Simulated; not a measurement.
# F12Ag2PtPd, PBE: a self-consistent calculation at fixed positions

Program: an electronic-structure code (development build), plane waves with its own PAW datasets. The cell is a crystal's, with a point defect. It was generated, and needn't be a real material.

## Input

Lengths are in Å, energies in eV and positions fractional. Keys for the starting density, mixing and convergence are left out.

```yaml
crystal:
  lattice:
    - [2.396459, 4.526028, 0.120565]
    - [-4.950037, -0.022852, -0.198652]
    - [-1.858166, -1.276273, 9.408262]
  atoms:
    - { symbol: F, position: [0.361964, 0.938534, 0.134469] }
    - { symbol: F, position: [0.652732, 0.069249, 0.870883] }
    - { symbol: F, position: [0.023852, 0.465904, 0.364966] }
    - { symbol: F, position: [0.959739, 0.501543, 0.630027] }
    - { symbol: Ag, position: [0.536493, 0.506536, 0.512569] }
    - { symbol: F, position: [0.718145, 0.862256, 0.373267] }
    - { symbol: F, position: [0.245979, 0.106977, 0.628817] }
    - { symbol: Ag, position: [0.000729, 0.99869, 0.996047] }
    - { symbol: F, position: [0.416824, 0.19175, 0.375376] }
    - { symbol: F, position: [0.577009, 0.824821, 0.62765] }
    - { symbol: F, position: [0.987643, 0.251701, 0.13248] }
    - { symbol: F, position: [0.028467, 0.758328, 0.866253] }
    - { symbol: F, position: [0.640919, 0.541267, 0.139773] }
    - { symbol: F, position: [0.335995, 0.458722, 0.860473] }
    - { symbol: Pt, position: [0.705169, 0.234805, 0.242313] }
    - { symbol: Pd, position: [0.283696, 0.794891, 0.754424] }
kpoints:
  mp_grid: { grid: [4, 4, 2], shift: [0.0, 0.0, 0.0] }
magnetization:
  spin_polarized: false
scf:
  occupations: { method: gaussian, width: 0.0149 }
  lower_state_search: "off"
hamiltonian:
  pseudopotentials: { kind: paw }
  xc: pbe
total_charge: -1
basis:
  ecutwfc: 420
```

## Result

- Free energy: -44356.0746 eV per cell, -2772.2547 eV per atom (its zero depends on the PAW datasets)
- Energy extrapolated to zero smearing: -44356.0732 eV per cell
- Valence electrons: 159
- k-points at the start of the run: 20
- Spin: not polarised

Electrons near each atom are the smooth valence density's integral over a sphere (radii in Å: F 0.96, Ag 1.40, Pt 1.40, Pd 1.40). The spheres may overlap, only waves up to 11 Å⁻¹ are summed, and the values aren't ionic charges.

| Atom | Electrons |
|---|---|
| F 1 | 6.74 |
| F 2 | 6.69 |
| F 3 | 6.78 |
| F 4 | 6.68 |
| Ag 5 | 18.32 |
| F 6 | 6.72 |
| F 7 | 6.74 |
| Ag 8 | 18.31 |
| F 9 | 6.70 |
| F 10 | 6.71 |
| F 11 | 6.78 |
| F 12 | 6.86 |
| F 13 | 6.78 |
| F 14 | 6.69 |
| Pt 15 | 17.91 |
| Pd 16 | 18.27 |

Long-wave Fourier components of the smooth valence density, as its integral over the cell times exp(-iG·r), in electrons:

| h k l | d, Å | Re | Im |
|---|---|---|---|
| 0 0 1 | 9.482 | 0.14 | 1.94 |
| 0 0 2 | 4.741 | -3.89 | -2.20 |
| 1 0 0 | 4.478 | -8.62 | 2.21 |
| 0 1 0 | 4.353 | 6.47 | -0.17 |
| 1 0 -1 | 4.265 | -2.50 | -5.48 |
| 1 -1 0 | 4.237 | -2.73 | -4.62 |
| 1 -1 -1 | 4.185 | 0.65 | 2.81 |
| 0 1 1 | 4.077 | -3.46 | 2.28 |
| 1 0 1 | 3.864 | 56.2 | -2.22 |
| 0 1 -1 | 3.845 | 58.9 | -3.43 |
| 1 -1 1 | 3.614 | -2.52 | 2.32 |
| 1 -1 -2 | 3.520 | 54.8 | 0.96 |
| 1 0 -2 | 3.485 | 5.88 | 1.57 |
| 0 1 2 | 3.337 | -4.27 | 2.15 |

This state isn't known to be the ground state.
